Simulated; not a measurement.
# Rh4Si2O8, PBE: a self-consistent calculation at fixed positions

Program: an electronic-structure code (development build), plane waves with its own PAW datasets. The cell is a known structure type with other elements put in, then strained and with its atoms displaced. It was generated, and needn't be a real material.

## Input

Lengths are in Å, energies in eV and positions fractional. Keys for the starting density, mixing and convergence are left out.

```yaml
crystal:
  lattice:
    - [0.026868, 4.012633, 3.911743]
    - [4.002162, -0.009234, 3.947846]
    - [3.999135, 4.04571, -0.006208]
  atoms:
    - { symbol: Rh, position: [0.494487, 0.506562, 0.516378] }
    - { symbol: Rh, position: [0.002409, 0.509245, 0.48323] }
    - { symbol: Rh, position: [0.498349, 0.499389, 0.00346] }
    - { symbol: Rh, position: [0.483312, 0.006015, 0.494271] }
    - { symbol: Si, position: [0.114847, 0.134845, 0.133355] }
    - { symbol: Si, position: [0.880042, 0.875819, 0.875173] }
    - { symbol: O, position: [0.24082, 0.215802, 0.266449] }
    - { symbol: O, position: [0.238784, 0.750637, 0.755568] }
    - { symbol: O, position: [0.261353, 0.245879, 0.762239] }
    - { symbol: O, position: [0.777142, 0.225521, 0.748749] }
    - { symbol: O, position: [0.73992, 0.239416, 0.251768] }
    - { symbol: O, position: [0.764066, 0.754936, 0.747362] }
    - { symbol: O, position: [0.246304, 0.76661, 0.233017] }
    - { symbol: O, position: [0.749407, 0.748593, 0.245289] }
kpoints:
  mp_grid: { grid: [4, 4, 4], shift: [0.5, 0.0, 0.0] }
magnetization:
  spin_polarized: false
scf:
  occupations: { method: fermi_dirac }
  lower_state_search: "off"
hamiltonian:
  pseudopotentials: { kind: paw }
  xc: pbe
basis:
  ecutwfc: 420
```

## Result

- Free energy: -31411.1657 eV per cell, -2243.6547 eV per atom (its zero depends on the PAW datasets)
- Energy extrapolated to zero smearing: -31411.0210 eV per cell
- Valence electrons: 124
- k-points at the start of the run: 32
- Spin: not polarised

Electrons near each atom are the smooth valence density's integral over a sphere (radii in Å: Rh 1.40, Si 1.40, O 0.95). The spheres may overlap, only waves up to 11 Å⁻¹ are summed, and the values aren't ionic charges.

| Atom | Electrons |
|---|---|
| Rh 1 | 17.13 |
| Rh 2 | 17.03 |
| Rh 3 | 16.95 |
| Rh 4 | 17.27 |
| Si 5 | 6.56 |
| Si 6 | 6.78 |
| O 7 | 6.00 |
| O 8 | 5.98 |
| O 9 | 5.87 |
| O 10 | 5.92 |
| O 11 | 5.90 |
| O 12 | 5.86 |
| O 13 | 5.89 |
| O 14 | 5.92 |

Long-wave Fourier components of the smooth valence density, as its integral over the cell times exp(-iG·r), in electrons:

| h k l | d, Å | Re | Im |
|---|---|---|---|
| 0 1 0 | 4.619 | -21.4 | 0.85 |
| 0 0 1 | 4.614 | -23.8 | -0.81 |
| 1 1 1 | 4.605 | 22.7 | 3.38 |
| 1 0 0 | 4.563 | -22.7 | -2.27 |
| 1 0 1 | 4.034 | -0.07 | 0.54 |
| 0 1 1 | 3.987 | -0.34 | -0.78 |
| 1 1 0 | 3.933 | 0.30 | 0.08 |
| 1 1 2 | 2.844 | -1.69 | -6.81 |
| 0 1 -1 | 2.831 | 1.43 | 0.93 |
| 1 -1 0 | 2.827 | 1.93 | -1.78 |
| 1 2 1 | 2.811 | -1.98 | 0.18 |
| 2 1 1 | 2.801 | -1.51 | -0.13 |
| 1 0 -1 | 2.789 | 1.46 | 1.47 |
| 1 0 2 | 2.433 | -18.0 | 1.80 |

This state isn't known to be the ground state.
